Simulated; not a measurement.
# F6YCs2Na, a composed functional: a self-consistent calculation at fixed positions

Program: an electronic-structure code (development build), plane waves with its own PAW datasets. The cell is strained, with displaced atoms. It was generated, and needn't be a real material.

## Input

Lengths are in Å, energies in eV and positions fractional. Keys for the starting density, mixing and convergence are left out.

```yaml
crystal:
  lattice:
    - [0.007836, 4.378013, 4.425113]
    - [4.462217, 0.027601, 4.405347]
    - [4.471756, 4.367786, 0.018063]
  atoms:
    - { symbol: F, position: [0.757343, 0.290717, 0.197522] }
    - { symbol: F, position: [0.210423, 0.732253, 0.305247] }
    - { symbol: F, position: [0.265244, 0.762635, 0.746895] }
    - { symbol: F, position: [0.78747, 0.231521, 0.781251] }
    - { symbol: F, position: [0.282355, 0.226159, 0.702435] }
    - { symbol: F, position: [0.741169, 0.710385, 0.286802] }
    - { symbol: "Y", position: [0.012084, 0.972104, 0.992287] }
    - { symbol: Cs, position: [0.196785, 0.312292, 0.192898] }
    - { symbol: Cs, position: [0.782643, 0.757466, 0.751784] }
    - { symbol: Na, position: [0.499872, 0.548119, 0.49105] }
kpoints:
  mp_grid: { grid: [2, 2, 2], shift: [0, 0, 0] }
magnetization:
  spin_polarized: false
scf:
  occupations: { method: fermi_dirac }
hamiltonian:
  pseudopotentials: { kind: paw }
  xc:
    exchange: pbe
    correlation: pbe
    exx: { coeff: 0.431, omega: 0.297 }
basis:
  ecutwfc: 420
```

## Result

The hybrid ran on the mesh above. Its free energy and density were then corrected to a 4×4×4 mesh, by adding the change that a PBE run showed between the two meshes.

- Free energy: -21560.9862 eV per cell, -2156.0986 eV per atom (its zero depends on the PAW datasets)
- Valence electrons: 80
- k-points at the start of the run: 8
- Spin: not polarised

Electrons near each atom are the smooth valence density's integral over a sphere (radii in Å: F 0.96, Y 1.40, Cs 1.40, Na 1.40). The spheres may overlap, only waves up to 11 Å⁻¹ are summed, and the values aren't ionic charges.

| Atom | Electrons |
|---|---|
| F 1 | 6.76 |
| F 2 | 6.79 |
| F 3 | 6.83 |
| F 4 | 6.85 |
| F 5 | 6.76 |
| F 6 | 6.82 |
| Y 7 | 9.18 |
| Cs 8 | 6.74 |
| Cs 9 | 6.73 |
| Na 10 | 9.05 |

Long-wave Fourier components of the smooth valence density, as its integral over the cell times exp(-iG·r), in electrons:

| h k l | d, Å | Re | Im |
|---|---|---|---|
| 1 1 1 | 5.112 | 1.39 | 2.62 |
| 1 0 0 | 5.100 | 4.28 | -0.24 |
| 0 0 1 | 5.083 | -0.28 | 0.74 |
| 0 1 0 | 5.069 | -3.51 | 4.15 |
| 0 1 1 | 4.463 | 16.0 | 1.08 |
| 1 1 0 | 4.406 | 16.4 | -3.04 |
| 1 0 1 | 4.359 | 18.8 | 2.20 |
| 1 0 -1 | 3.136 | 7.67 | 5.12 |
| 1 2 1 | 3.135 | 6.78 | -4.93 |
| 1 1 2 | 3.125 | 6.90 | 6.43 |
| 1 -1 0 | 3.112 | 6.06 | -0.70 |
| 2 1 1 | 3.112 | 7.03 | -1.79 |
| 0 1 -1 | 3.086 | 6.39 | -13.8 |
| 1 2 2 | 2.687 | 2.14 | 5.70 |

This state isn't known to be the ground state.
